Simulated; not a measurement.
# LuFe2O4, a composed functional: a self-consistent calculation at fixed positions

Program: an electronic-structure code (development build), plane waves with its own PAW datasets. The cell is strained, with displaced atoms. It was generated, and needn't be a real material.

## Input

Lengths are in Å, energies in eV and positions fractional. Keys for the starting density, mixing and convergence are left out.

```yaml
crystal:
  lattice:
    - [3.441376, 0.066842, 0.03519]
    - [-1.662801, 3.054361, 0.00335]
    - [0.047596, -1.999284, 8.663905]
  atoms:
    - { symbol: Lu, position: [0.032771, 0.007702, 0.993138] }
    - { symbol: Fe, position: [0.267454, 0.425303, 0.643311] }
    - { symbol: Fe, position: [0.845802, 0.56157, 0.340444] }
    - { symbol: O, position: [0.098713, 0.247536, 0.389426] }
    - { symbol: O, position: [0.854583, 0.761352, 0.643346] }
    - { symbol: O, position: [0.28255, 0.571211, 0.868298] }
    - { symbol: O, position: [0.722637, 0.416548, 0.118234] }
kpoints:
  mp_grid: { grid: [6, 6, 2], shift: [0.0, 0.5, 0.5] }
magnetization:
  spin_polarized: false
scf:
  occupations: { method: cold, width: 0.0181 }
  lower_state_search: "off"
hamiltonian:
  pseudopotentials: { kind: paw }
  xc:
    exchange: { pbe: { weight: 1.0, kappa: 0.455, mu: 0.1088 } }
    correlation: pbe
basis:
  ecutwfc: 420
```

## Result

- Free energy: -25674.0090 eV per cell, -3667.7156 eV per atom (its zero depends on the PAW datasets)
- Energy extrapolated to zero smearing: -25674.0089 eV per cell
- Valence electrons: 81
- k-points at the start of the run: 36
- Spin: not polarised

Electrons near each atom are the smooth valence density's integral over a sphere (radii in Å: Lu 1.40, Fe 1.40, O 0.95). The spheres may overlap, only waves up to 11 Å⁻¹ are summed, and the values aren't ionic charges.

| Atom | Electrons |
|---|---|
| Lu 1 | 23.00 |
| Fe 2 | 15.92 |
| Fe 3 | 15.89 |
| O 4 | 5.56 |
| O 5 | 5.55 |
| O 6 | 5.67 |
| O 7 | 5.66 |

Long-wave Fourier components of the smooth valence density, as its integral over the cell times exp(-iG·r), in electrons:

| h k l | d, Å | Re | Im |
|---|---|---|---|
| 0 0 1 | 8.676 | 6.07 | 1.31 |
| 0 0 2 | 4.338 | 11.4 | 0.94 |
| 0 1 -1 | 3.060 | 25.1 | -1.19 |
| 1 0 0 | 3.042 | 26.8 | -4.54 |
| 0 1 0 | 3.011 | -11.0 | -1.98 |
| 1 0 -1 | 2.957 | -10.1 | 4.51 |
| 1 -1 0 | 2.934 | 24.0 | -3.03 |
| 0 0 3 | 2.892 | 37.6 | 2.73 |
| 1 -1 1 | 2.890 | -10.0 | 5.05 |
| 1 0 1 | 2.790 | 26.2 | -7.15 |
| 0 1 -2 | 2.774 | 26.9 | -4.75 |
| 1 -1 -1 | 2.681 | 25.1 | -12.2 |
| 0 1 1 | 2.670 | 20.3 | 1.76 |
| 1 0 -2 | 2.607 | 17.5 | -13.4 |

This state isn't known to be the ground state.
